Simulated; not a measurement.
# O4Cl2Cd2Sb2, r2SCAN: a self-consistent calculation at fixed positions

Program: an electronic-structure code (development build), plane waves with its own PAW datasets. The cell is a known structure type with other elements put in, then strained and with its atoms displaced. It was generated, and needn't be a real material.

## Input

Lengths are in Å, energies in eV and positions fractional. Keys for the starting density, mixing and convergence are left out.

```yaml
crystal:
  lattice:
    - [7.348023, 0.075794, 0.010597]
    - [0.041351, 4.072003, 0.085312]
    - [-1.164498, 0.110256, 5.637786]
  atoms:
    - { symbol: O, position: [0.866317, 0.232536, 0.52184] }
    - { symbol: O, position: [0.137091, 0.738596, 0.505909] }
    - { symbol: O, position: [0.401768, 0.268509, 0.543893] }
    - { symbol: O, position: [0.606487, 0.777897, 0.436345] }
    - { symbol: Cl, position: [0.826939, 0.746802, 0.049477] }
    - { symbol: Cl, position: [0.18433, 0.252749, 0.977644] }
    - { symbol: Cd, position: [0.919721, 0.724741, 0.664643] }
    - { symbol: Cd, position: [0.108942, 0.246704, 0.349356] }
    - { symbol: Sb, position: [0.593713, 0.283022, 0.319652] }
    - { symbol: Sb, position: [0.415757, 0.75636, 0.694641] }
kpoints:
  mp_grid: { grid: [3, 5, 3], shift: [0.0, 0.0, 0.0] }
magnetization:
  spin_polarized: false
scf:
  occupations: { method: methfessel_paxton, width: 0.0166 }
  lower_state_search: "off"
hamiltonian:
  pseudopotentials: { kind: paw }
  xc: r2scan
basis:
  ecutwfc: 500
```

## Result

- Free energy: -33978.1548 eV per cell, -3397.8155 eV per atom (its zero depends on the PAW datasets)
- Energy extrapolated to zero smearing: -33978.1548 eV per cell
- Valence electrons: 108
- k-points at the start of the run: 23
- Spin: not polarised

Electrons near each atom are the smooth valence density's integral over a sphere (radii in Å: O 0.95, Cl 1.28, Cd 1.40, Sb 1.40). The spheres may overlap, only waves up to 11 Å⁻¹ are summed, and the values aren't ionic charges.

| Atom | Electrons |
|---|---|
| O 1 | 5.72 |
| O 2 | 5.76 |
| O 3 | 5.76 |
| O 4 | 5.74 |
| Cl 5 | 6.27 |
| Cl 6 | 6.32 |
| Cd 7 | 18.96 |
| Cd 8 | 18.90 |
| Sb 9 | 13.13 |
| Sb 10 | 12.95 |

Long-wave Fourier components of the smooth valence density, as its integral over the cell times exp(-iG·r), in electrons:

| h k l | d, Å | Re | Im |
|---|---|---|---|
| 1 0 0 | 7.196 | 11.8 | -2.04 |
| 0 0 1 | 5.636 | -38.8 | 0.58 |
| 1 0 -1 | 4.947 | -1.85 | -1.06 |
| 0 1 0 | 4.069 | -3.64 | -0.01 |
| 1 0 1 | 4.058 | -2.99 | 2.99 |
| 2 0 0 | 3.598 | 15.7 | -2.24 |
| 1 1 0 | 3.586 | -13.0 | 0.14 |
| 1 -1 0 | 3.499 | 11.6 | -2.34 |
| 0 1 1 | 3.368 | -34.9 | 1.42 |
| 2 0 -1 | 3.355 | 25.0 | -2.44 |
| 0 1 -1 | 3.234 | 36.3 | 2.27 |
| 1 -1 -1 | 3.170 | -2.41 | 6.08 |
| 1 1 -1 | 3.115 | 3.11 | -0.28 |
| 1 1 1 | 2.943 | -8.76 | -1.03 |

This state isn't known to be the ground state.
